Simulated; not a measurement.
# Sb2P2O8, a composed functional: a self-consistent calculation at fixed positions

Program: an electronic-structure code (development build), plane waves with its own PAW datasets. The cell is a known structure type with other elements put in, at an estimated volume, with no exact symmetry. It was generated, and needn't be a real material. It carries a charge of +2 e.

## Input

Lengths are in Å, energies in eV and positions fractional. Keys for the starting density, mixing and convergence are left out.

```yaml
crystal:
  lattice:
    - [4.88556727, 0.09324601, 0.18772932]
    - [0.13490056, 7.08526819, -0.18690916]
    - [-0.33734433, -0.13381677, 4.54157175]
  atoms:
    - { symbol: Sb, position: [0.147488, 0.988975, 0.209132] }
    - { symbol: Sb, position: [0.878645, 0.493269, 0.808813] }
    - { symbol: P, position: [0.323697, 0.499292, 0.342888] }
    - { symbol: P, position: [0.755203, 0.000373, 0.694682] }
    - { symbol: O, position: [0.232412, 0.338397, 0.131224] }
    - { symbol: O, position: [0.792591, 0.819289, 0.854791] }
    - { symbol: O, position: [0.145628, 0.652359, 0.248742] }
    - { symbol: O, position: [0.918398, 0.151627, 0.748198] }
    - { symbol: O, position: [0.599466, 0.575153, 0.257263] }
    - { symbol: O, position: [0.406566, 0.103829, 0.747109] }
    - { symbol: O, position: [0.330825, 0.464553, 0.66994] }
    - { symbol: O, position: [0.709744, 0.904963, 0.346042] }
kpoints:
  mp_grid: { grid: [4, 3, 4], shift: [0.5, 0.5, 0.5] }
magnetization:
  spin_polarized: false
scf:
  occupations: { method: fermi_dirac }
  lower_state_search: "off"
hamiltonian:
  pseudopotentials: { kind: paw }
  xc: { exchange: { slater: 0.15, pbe: 0.85 }, correlation: pbe }
total_charge: 2
basis:
  ecutwfc: 420
```

## Result

- Free energy: -18928.0076 eV per cell, -1577.3340 eV per atom (its zero depends on the PAW datasets)
- Energy extrapolated to zero smearing: -18927.8765 eV per cell
- Valence electrons: 86
- k-points at the start of the run: 24
- Spin: not polarised

Electrons near each atom are the smooth valence density's integral over a sphere (radii in Å: Sb 1.40, P 1.39, O 0.95). The spheres may overlap, only waves up to 11 Å⁻¹ are summed, and the values aren't ionic charges.

| Atom | Electrons |
|---|---|
| Sb 1 | 12.39 |
| Sb 2 | 12.43 |
| P 3 | 10.41 |
| P 4 | 9.08 |
| O 5 | 5.77 |
| O 6 | 5.80 |
| O 7 | 5.90 |
| O 8 | 6.01 |
| O 9 | 5.70 |
| O 10 | 5.39 |
| O 11 | 5.78 |
| O 12 | 5.55 |

Long-wave Fourier components of the smooth valence density, as the integral over the cell of the density times exp(-iG·r), in electrons:

| h k l | d, Å | Re | Im |
|---|---|---|---|
| 0 1 0 | 7.073 | -2.05 | 1.77 |
| 1 0 0 | 4.884 | 11.1 | -2.09 |
| 0 0 1 | 4.546 | 5.26 | 0.49 |
| 1 1 0 | 4.087 | -6.80 | 1.57 |
| 1 -1 0 | 3.955 | 12.0 | 0.88 |
| 0 1 -1 | 3.925 | -12.3 | 3.96 |
| 0 1 1 | 3.731 | 10.1 | -6.13 |
| 0 2 0 | 3.537 | 25.2 | -1.00 |
| 1 0 -1 | 3.386 | 24.5 | -2.80 |
| 1 0 1 | 3.272 | -9.34 | 1.88 |
| 1 1 -1 | 3.135 | -3.73 | 5.63 |
| 1 -1 1 | 2.989 | -0.27 | -16.4 |
| 1 -1 -1 | 2.978 | 2.27 | 3.00 |
| 1 1 1 | 2.951 | -5.59 | -16.5 |

This state isn't known to be the ground state.
